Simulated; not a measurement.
# Si4Lu2C4, a composed functional: a self-consistent calculation at fixed positions

Program: an electronic-structure code (development build), plane waves with its own PAW datasets. The cell is a known structure type with other elements put in, then strained and with its atoms displaced. It was generated, and needn't be a real material.

## Input

Lengths are in Å, energies in eV and positions fractional. Keys for the starting density, mixing and convergence are left out.

```yaml
crystal:
  lattice:
    - [5.885676, -0.002977, -0.004319]
    - [-0.002977, 5.891657, 0.011938]
    - [-0.00284, 0.00785, 3.874887]
  atoms:
    - { symbol: Si, position: [0.368041, 0.867484, 0.507438] }
    - { symbol: Si, position: [0.136493, 0.35753, 0.503993] }
    - { symbol: Si, position: [0.636774, 0.143394, 0.49044] }
    - { symbol: Si, position: [0.866086, 0.64189, 0.503118] }
    - { symbol: Lu, position: [0.995454, 0.00304, 0.00079] }
    - { symbol: Lu, position: [0.502486, 0.502613, 0.99543] }
    - { symbol: C, position: [0.163312, 0.657216, 0.495441] }
    - { symbol: C, position: [0.337941, 0.167855, 0.505019] }
    - { symbol: C, position: [0.84578, 0.332747, 0.504614] }
    - { symbol: C, position: [0.665339, 0.842158, 0.498723] }
kpoints:
  mp_grid: { grid: [2, 2, 3], shift: [0, 0, 0] }
magnetization:
  spin_polarized: false
scf:
  occupations: { method: fermi_dirac, width: 0.0879 }
hamiltonian:
  pseudopotentials: { kind: paw }
  xc:
    exchange: pbe
    correlation: pbe
    exx: { coeff: 0.383, omega: 0.246 }
basis:
  ecutwfc: 420
```

## Result

The hybrid ran on the mesh above. Its free energy and density were then corrected to a 3×3×5 mesh, by adding the change that a PBE run showed between the two meshes.

- Free energy: -33008.1344 eV per cell, -3300.8134 eV per atom (its zero depends on the PAW datasets)
- Valence electrons: 82
- k-points at the start of the run: 8
- Spin: not polarised

Electrons near each atom are the smooth valence density's integral over a sphere (radii in Å: Si 1.40, Lu 1.40, C 1.06). The spheres may overlap, only waves up to 11 Å⁻¹ are summed, and the values aren't ionic charges.

| Atom | Electrons |
|---|---|
| Si 1 | 5.04 |
| Si 2 | 5.35 |
| Si 3 | 5.19 |
| Si 4 | 5.08 |
| Lu 5 | 22.83 |
| Lu 6 | 22.82 |
| C 7 | 4.32 |
| C 8 | 4.40 |
| C 9 | 4.39 |
| C 10 | 4.37 |

Long-wave Fourier components of the smooth valence density, as its integral over the cell times exp(-iG·r), in electrons:

| h k l | d, Å | Re | Im |
|---|---|---|---|
| 0 1 0 | 5.892 | 0.08 | -0.43 |
| 1 0 0 | 5.886 | 0.17 | 0.94 |
| 1 -1 0 | 4.166 | 33.1 | 1.34 |
| 1 1 0 | 4.162 | 32.8 | -0.17 |
| 0 0 1 | 3.875 | 20.0 | 0.60 |
| 0 1 1 | 3.244 | 0.05 | -0.40 |
| 1 0 -1 | 3.239 | -0.23 | 1.42 |
| 1 0 1 | 3.234 | -0.04 | 0.27 |
| 0 1 -1 | 3.231 | -0.10 | 0.83 |
| 0 2 0 | 2.946 | 28.6 | -1.21 |
| 2 0 0 | 2.943 | 29.1 | 0.64 |
| 1 -1 -1 | 2.843 | 37.0 | 0.03 |
| 1 1 1 | 2.838 | 37.5 | -0.29 |
| 1 1 -1 | 2.833 | 36.9 | -0.86 |

This state isn't known to be the ground state.
